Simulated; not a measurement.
# Mn4Y2, revPBE: a self-consistent calculation at fixed positions

Program: an electronic-structure code (development build), plane waves with its own PAW datasets. The cell is a slab in vacuum. It was generated, and needn't be a real material.

## Input

Lengths are in Å, energies in eV and positions fractional. Keys for the starting density, mixing and convergence are left out.

```yaml
crystal:
  lattice:
    - [5.567281, 0.0, 0.0]
    - [0.080632, -7.876938, 0.0]
    - [0.0, 0.0, 18.77589908]
  atoms:
    - { symbol: Mn, position: [0.419087, 0.759558, 0.45270802], spin: 4.5 }
    - { symbol: Mn, position: [0.675115, 0.003989, 0.54729199], spin: 4.5 }
    - { symbol: Mn, position: [0.886694, 0.754072, 0.45923515], spin: -4.5 }
    - { symbol: Mn, position: [0.058331, 0.484434, 0.5467293], spin: 4.5 }
    - { symbol: "Y", position: [0.128992, 0.126883, 0.47150381] }
    - { symbol: "Y", position: [0.683951, 0.362341, 0.46108377] }
kpoints:
  mp_grid: { grid: [3, 3, 1], shift: [0.0, 0.0, 0.0] }
magnetization:
  spin_polarized: true
scf:
  occupations: { method: fermi_dirac }
hamiltonian:
  pseudopotentials: { kind: paw }
  xc: revpbe
efield:
  axis: 3
  dipole_correction: true
basis:
  ecutwfc: 420
```

## Result

- Free energy: -23306.4760 eV per cell, -3884.4127 eV per atom (its zero depends on the PAW datasets)
- Energy extrapolated to zero smearing: -23306.3036 eV per cell
- Valence electrons: 82
- k-points at the start of the run: 5
- Spin: collinear
- Total spin moment of the cell: about 6.9 μB

Electrons near each atom are the smooth valence density's integral over a sphere (radii in Å: Mn 1.40, Y 1.40). The spheres may overlap, only waves up to 11 Å⁻¹ are summed, and the values aren't ionic charges. The spin moments are the program's own, from other spheres that don't overlap.

| Atom | Electrons | Spin moment, μB |
|---|---|---|
| Mn 1 | 13.81 | 4.04 |
| Mn 2 | 13.81 | 4.11 |
| Mn 3 | 13.91 | -3.91 |
| Mn 4 | 13.83 | 4.05 |
| Y 5 | 8.82 | -0.44 |
| Y 6 | 8.85 | -0.38 |

Long-wave Fourier components of the smooth valence density, as its integral over the cell times exp(-iG·r), in electrons:

| h k l | d, Å | Re | Im |
|---|---|---|---|
| 0 0 1 | 18.776 | -77.8 | -3.96 |
| 0 0 2 | 9.388 | 66.4 | 7.23 |
| 0 1 0 | 7.877 | 1.76 | 12.3 |
| 0 1 1 | 7.264 | 3.54 | -11.6 |
| 0 1 -1 | 7.264 | -7.01 | -11.6 |
| 0 0 3 | 6.259 | -50.0 | -9.48 |
| 0 1 2 | 6.034 | -8.17 | 9.67 |
| 0 1 -2 | 6.034 | 11.5 | 9.65 |
| 1 0 0 | 5.567 | 7.27 | 10.9 |
| 1 0 1 | 5.337 | -8.11 | -7.99 |
| 1 0 -1 | 5.337 | -6.10 | -12.8 |
| 0 1 3 | 4.900 | 11.6 | -6.83 |
| 0 1 -3 | 4.900 | -14.7 | -6.64 |
| 1 0 2 | 4.788 | 8.48 | 4.44 |

This state isn't known to be the ground state.
